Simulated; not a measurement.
# S2Ba2H2, PBE: a self-consistent calculation at fixed positions

Program: an electronic-structure code (development build), plane waves with its own PAW datasets. The cell is a known structure type with other elements put in, then strained and with its atoms displaced. It was generated, and needn't be a real material.

## Input

Lengths are in Å, energies in eV and positions fractional. Keys for the starting density, mixing and convergence are left out.

```yaml
crystal:
  lattice:
    - [4.370683, -0.031476, 0.033063]
    - [-0.031476, 4.444968, -0.029254]
    - [0.054347, -0.048086, 7.212959]
  atoms:
    - { symbol: S, position: [0.264787, 0.254981, 0.638961] }
    - { symbol: S, position: [0.745383, 0.719784, 0.32628] }
    - { symbol: Ba, position: [0.25957, 0.282323, 0.163093] }
    - { symbol: Ba, position: [0.766592, 0.752136, 0.826732] }
    - { symbol: H, position: [0.763016, 0.262555, 0.997906] }
    - { symbol: H, position: [0.240496, 0.739303, 0.985485] }
kpoints:
  mp_grid: { grid: [4, 4, 3], shift: [0.5, 0.0, 0.5] }
magnetization:
  spin_polarized: false
scf:
  occupations: { method: fermi_dirac }
  lower_state_search: "off"
hamiltonian:
  pseudopotentials: { kind: paw }
  xc: pbe
basis:
  ecutwfc: 420
```

## Result

- Free energy: -13738.5597 eV per cell, -2289.7600 eV per atom (its zero depends on the PAW datasets)
- Energy extrapolated to zero smearing: -13738.4461 eV per cell
- Valence electrons: 34
- k-points at the start of the run: 24
- Spin: not polarised

Electrons near each atom are the smooth valence density's integral over a sphere (radii in Å: S 1.32, Ba 1.40, H 0.66). The spheres may overlap, only waves up to 11 Å⁻¹ are summed, and the values aren't ionic charges.

| Atom | Electrons |
|---|---|
| S 1 | 5.03 |
| S 2 | 5.05 |
| Ba 3 | 7.39 |
| Ba 4 | 7.38 |
| H 5 | 0.65 |
| H 6 | 0.65 |

Long-wave Fourier components of the smooth valence density, as its integral over the cell times exp(-iG·r), in electrons:

| h k l | d, Å | Re | Im |
|---|---|---|---|
| 0 0 1 | 7.212 | 3.98 | -0.30 |
| 0 1 0 | 4.444 | -2.17 | 0.04 |
| 1 0 0 | 4.370 | -0.12 | -0.02 |
| 0 1 -1 | 3.806 | 2.30 | -0.96 |
| 1 0 1 | 3.762 | -1.91 | 0.90 |
| 0 1 1 | 3.762 | -2.72 | 1.88 |
| 1 0 -1 | 3.713 | 2.78 | -0.17 |
| 0 0 2 | 3.606 | -5.57 | -0.69 |
| 1 -1 0 | 3.138 | 11.3 | -0.43 |
| 1 1 0 | 3.094 | -10.9 | 1.06 |
| 1 -1 1 | 2.899 | -0.61 | 0.14 |
| 1 -1 -1 | 2.857 | -1.38 | 0.60 |
| 1 1 1 | 2.845 | 0.66 | 0.76 |
| 1 1 -1 | 2.842 | 1.35 | 0.44 |

This state isn't known to be the ground state.
